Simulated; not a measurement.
# BaRbO6Cl2, PBE: a self-consistent calculation at fixed positions

Program: an electronic-structure code (development build), plane waves with its own PAW datasets. The cell is a crystal's, with a point defect. It was generated, and needn't be a real material.

## Input

Lengths are in Å, energies in eV and positions fractional. Keys for the starting density, mixing and convergence are left out.

```yaml
crystal:
  lattice:
    - [5.901964, 3.415056, 5.301899]
    - [-2.941022, 1.712116, 2.636852]
    - [0.008953, -3.413763, 2.640104]
  atoms:
    - { symbol: Ba, position: [0.996124, 0.007528, 0.020599] }
    - { symbol: Rb, position: [0.515653, 0.028033, 0.019057] }
    - { symbol: O, position: [0.242453, 0.130579, 0.513665] }
    - { symbol: O, position: [0.755013, 0.141634, 0.528521] }
    - { symbol: O, position: [0.265015, 0.559197, 0.128094] }
    - { symbol: O, position: [0.762547, 0.538259, 0.160481] }
    - { symbol: O, position: [0.075457, 0.5489, 0.511633] }
    - { symbol: O, position: [0.56881, 0.542769, 0.503902] }
    - { symbol: Cl, position: [0.223918, 0.454826, 0.436658] }
    - { symbol: Cl, position: [0.741399, 0.425988, 0.439922] }
kpoints:
  mp_grid: { grid: [2, 4, 4], shift: [0.5, 0.0, 0.5] }
magnetization:
  spin_polarized: false
scf:
  occupations: { method: fermi_dirac }
  lower_state_search: "off"
hamiltonian:
  pseudopotentials: { kind: paw }
  xc: pbe
basis:
  ecutwfc: 420
```

## Result

- Free energy: -14764.3820 eV per cell, -1476.4382 eV per atom (its zero depends on the PAW datasets)
- Energy extrapolated to zero smearing: -14764.3181 eV per cell
- Valence electrons: 69
- k-points at the start of the run: 16
- Spin: not polarised

Electrons near each atom are the smooth valence density's integral over a sphere (radii in Å: Ba 1.40, Rb 1.40, O 0.95, Cl 1.28). The spheres may overlap, only waves up to 11 Å⁻¹ are summed, and the values aren't ionic charges.

| Atom | Electrons |
|---|---|
| Ba 1 | 7.45 |
| Rb 2 | 7.48 |
| O 3 | 6.03 |
| O 4 | 6.36 |
| O 5 | 6.04 |
| O 6 | 6.33 |
| O 7 | 6.19 |
| O 8 | 5.84 |
| Cl 9 | 10.60 |
| Cl 10 | 11.32 |

Long-wave Fourier components of the smooth valence density, as its integral over the cell times exp(-iG·r), in electrons:

| h k l | d, Å | Re | Im |
|---|---|---|---|
| 1 0 0 | 8.603 | 1.48 | 0.81 |
| 2 0 0 | 4.301 | -11.6 | -9.31 |
| 0 0 1 | 4.300 | -11.6 | -11.0 |
| 0 1 0 | 4.289 | -10.5 | -6.21 |
| 1 0 1 | 3.943 | -0.83 | 0.06 |
| 1 1 0 | 3.939 | 1.58 | 0.86 |
| 1 0 -1 | 3.757 | -1.44 | -0.11 |
| 1 -1 0 | 3.746 | -2.02 | 0.14 |
| 2 0 1 | 3.138 | 13.0 | 16.2 |
| 2 1 0 | 3.137 | 12.2 | 12.9 |
| 0 1 1 | 3.123 | 13.2 | 15.5 |
| 1 1 1 | 3.024 | -1.75 | 1.78 |
| 0 1 -1 | 2.957 | 8.41 | -1.13 |
| 2 0 -1 | 2.953 | 9.97 | 1.37 |

This state isn't known to be the ground state.
